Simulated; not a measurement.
# Br3Os, a composed functional: a self-consistent calculation at fixed positions

Program: an electronic-structure code (development build), plane waves with its own PAW datasets. The cell is a crystal's, with a point defect. It was generated, and needn't be a real material.

## Input

Lengths are in Å, energies in eV and positions fractional. Keys for the starting density, mixing and convergence are left out.

```yaml
crystal:
  lattice:
    - [4.079179, 4.217946, -0.00689]
    - [4.089327, -4.227609, 0.027292]
    - [-0.00916, 0.014615, -3.679819]
  atoms:
    - { symbol: Br, position: [0.189123, 0.813408, 0.510323] }
    - { symbol: Br, position: [0.812826, 0.195589, 0.503281] }
    - { symbol: Os, position: [0.988752, 0.008204, 0.007253] }
    - { symbol: Br, position: [0.715572, 0.720996, 0.995258] }
kpoints:
  mp_grid: { grid: [3, 3, 5], shift: [0.5, 0.0, 0.5] }
magnetization:
  spin_polarized: false
scf:
  occupations: { method: fermi_dirac }
  lower_state_search: "off"
hamiltonian:
  pseudopotentials: { kind: paw }
  xc: { exchange: { rpw86: 0.81, slater: 0.19 }, correlation: pbe }
basis:
  ecutwfc: 420
```

## Result

- Free energy: -19737.1854 eV per cell, -4934.2964 eV per atom (its zero depends on the PAW datasets)
- Energy extrapolated to zero smearing: -19737.1096 eV per cell
- Valence electrons: 37
- k-points at the start of the run: 23
- Spin: not polarised

Electrons near each atom are the smooth valence density's integral over a sphere (radii in Å: Br 1.40, Os 1.40). The spheres may overlap, only waves up to 11 Å⁻¹ are summed, and the values aren't ionic charges.

| Atom | Electrons |
|---|---|
| Br 1 | 6.18 |
| Br 2 | 6.28 |
| Os 3 | 15.03 |
| Br 4 | 6.20 |

Long-wave Fourier components of the smooth valence density, as the integral over the cell of the density times exp(-iG·r), in electrons:

| h k l | d, Å | Re | Im |
|---|---|---|---|
| 0 1 0 | 5.878 | 16.5 | 4.77 |
| 1 0 0 | 5.864 | 16.5 | 6.43 |
| 1 -1 0 | 4.223 | 9.61 | 1.43 |
| 1 1 0 | 4.084 | 16.0 | -1.76 |
| 0 0 1 | 3.680 | 6.80 | -0.05 |
| 0 1 -1 | 3.132 | 6.93 | 2.98 |
| 1 0 1 | 3.120 | 6.53 | 3.37 |
| 1 0 -1 | 3.114 | 6.36 | 4.05 |
| 0 1 1 | 3.106 | 6.45 | 2.26 |
| 0 2 0 | 2.939 | 2.45 | -1.58 |
| 2 0 0 | 2.932 | 2.59 | 0.29 |
| 1 -1 1 | 2.785 | 14.2 | 0.74 |
| 1 -1 -1 | 2.763 | 13.8 | 1.63 |
| 1 1 -1 | 2.741 | 1.38 | -0.23 |

This state isn't known to be the ground state.
